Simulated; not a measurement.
# Pd6Gd6Mg6, PBE: a self-consistent calculation at fixed positions

Program: an electronic-structure code (development build), plane waves with its own PAW datasets. The cell is a slab in vacuum. It was generated, and needn't be a real material.

## Input

Lengths are in Å, energies in eV and positions fractional. Keys for the starting density, mixing and convergence are left out.

```yaml
crystal:
  lattice:
    - [3.928139, 0.0, 0.0]
    - [-0.170508, -7.849584, 0.0]
    - [0.0, 0.0, 25.129674]
  atoms:
    - { symbol: Pd, position: [0.456351, 0.462238, 0.118832] }
    - { symbol: Pd, position: [0.376481, 0.012121, 0.375376] }
    - { symbol: Pd, position: [0.421787, 0.985414, 0.203868] }
    - { symbol: Pd, position: [0.339642, 0.542574, 0.462491] }
    - { symbol: Gd, position: [0.949395, 0.757861, 0.138728] }
    - { symbol: Gd, position: [0.873781, 0.316665, 0.3963] }
    - { symbol: Gd, position: [0.936575, 0.279584, 0.181277] }
    - { symbol: Gd, position: [0.857986, 0.828587, 0.443104] }
    - { symbol: Gd, position: [0.977663, 0.360223, 0.033254] }
    - { symbol: Gd, position: [0.907739, 0.918698, 0.288971] }
    - { symbol: Pd, position: [0.986572, 0.937957, 0.0301] }
    - { symbol: Pd, position: [0.908917, 0.498181, 0.290661] }
    - { symbol: Mg, position: [0.4161, 0.604965, 0.229512] }
    - { symbol: Mg, position: [0.351128, 0.16573, 0.487115] }
    - { symbol: Mg, position: [0.457495, 0.078416, 0.095712] }
    - { symbol: Mg, position: [0.384568, 0.638714, 0.351463] }
    - { symbol: Mg, position: [0.487315, 0.702884, 0.032018] }
    - { symbol: Mg, position: [0.394395, 0.263247, 0.287858] }
kpoints:
  mp_grid: { grid: [5, 3, 1], shift: [0.0, 0.5, 0.0] }
magnetization:
  spin_polarized: false
scf:
  occupations: { method: fermi_dirac }
  lower_state_search: "off"
hamiltonian:
  pseudopotentials: { kind: paw }
  xc: pbe
basis:
  ecutwfc: 420
```

## Result

- Free energy: -109338.8120 eV per cell, -6074.3784 eV per atom (its zero depends on the PAW datasets)
- Energy extrapolated to zero smearing: -109336.0934 eV per cell
- Valence electrons: 276
- k-points at the start of the run: 8
- Spin: not polarised

Electrons near each atom are the smooth valence density's integral over a sphere (radii in Å: Pd 1.40, Gd 1.40, Mg 1.40). The spheres may overlap, only waves up to 11 Å⁻¹ are summed, and the values aren't ionic charges.

| Atom | Electrons |
|---|---|
| Pd 1 | 17.33 |
| Pd 2 | 17.29 |
| Pd 3 | 17.30 |
| Pd 4 | 17.17 |
| Gd 5 | 15.83 |
| Gd 6 | 15.82 |
| Gd 7 | 15.87 |
| Gd 8 | 15.82 |
| Gd 9 | 15.82 |
| Gd 10 | 15.85 |
| Pd 11 | 17.20 |
| Pd 12 | 17.39 |
| Mg 13 | 9.08 |
| Mg 14 | 8.80 |
| Mg 15 | 9.00 |
| Mg 16 | 9.03 |
| Mg 17 | 8.96 |
| Mg 18 | 9.05 |

Long-wave Fourier components of the smooth valence density, as its integral over the cell times exp(-iG·r), in electrons:

| h k l | d, Å | Re | Im |
|---|---|---|---|
| 0 0 1 | 25.130 | 3.43 | -170 |
| 0 0 2 | 12.565 | 8.45 | -0.62 |
| 0 0 3 | 8.377 | 2.09 | -57.6 |
| 0 1 0 | 7.850 | -1.54 | 2.25 |
| 0 1 1 | 7.493 | 2.27 | 0.94 |
| 0 1 -1 | 7.493 | 2.39 | -0.23 |
| 0 1 2 | 6.657 | -3.68 | 7.33 |
| 0 1 -2 | 6.657 | 0.09 | 0.40 |
| 0 0 4 | 6.282 | 8.37 | 2.45 |
| 0 1 3 | 5.728 | 10.0 | 4.49 |
| 0 1 -3 | 5.728 | 5.42 | -1.61 |
| 0 0 5 | 5.026 | 5.80 | -35.4 |
| 0 1 4 | 4.905 | -0.04 | 10.0 |
| 0 1 -4 | 4.905 | 1.54 | 1.80 |

This state isn't known to be the ground state.
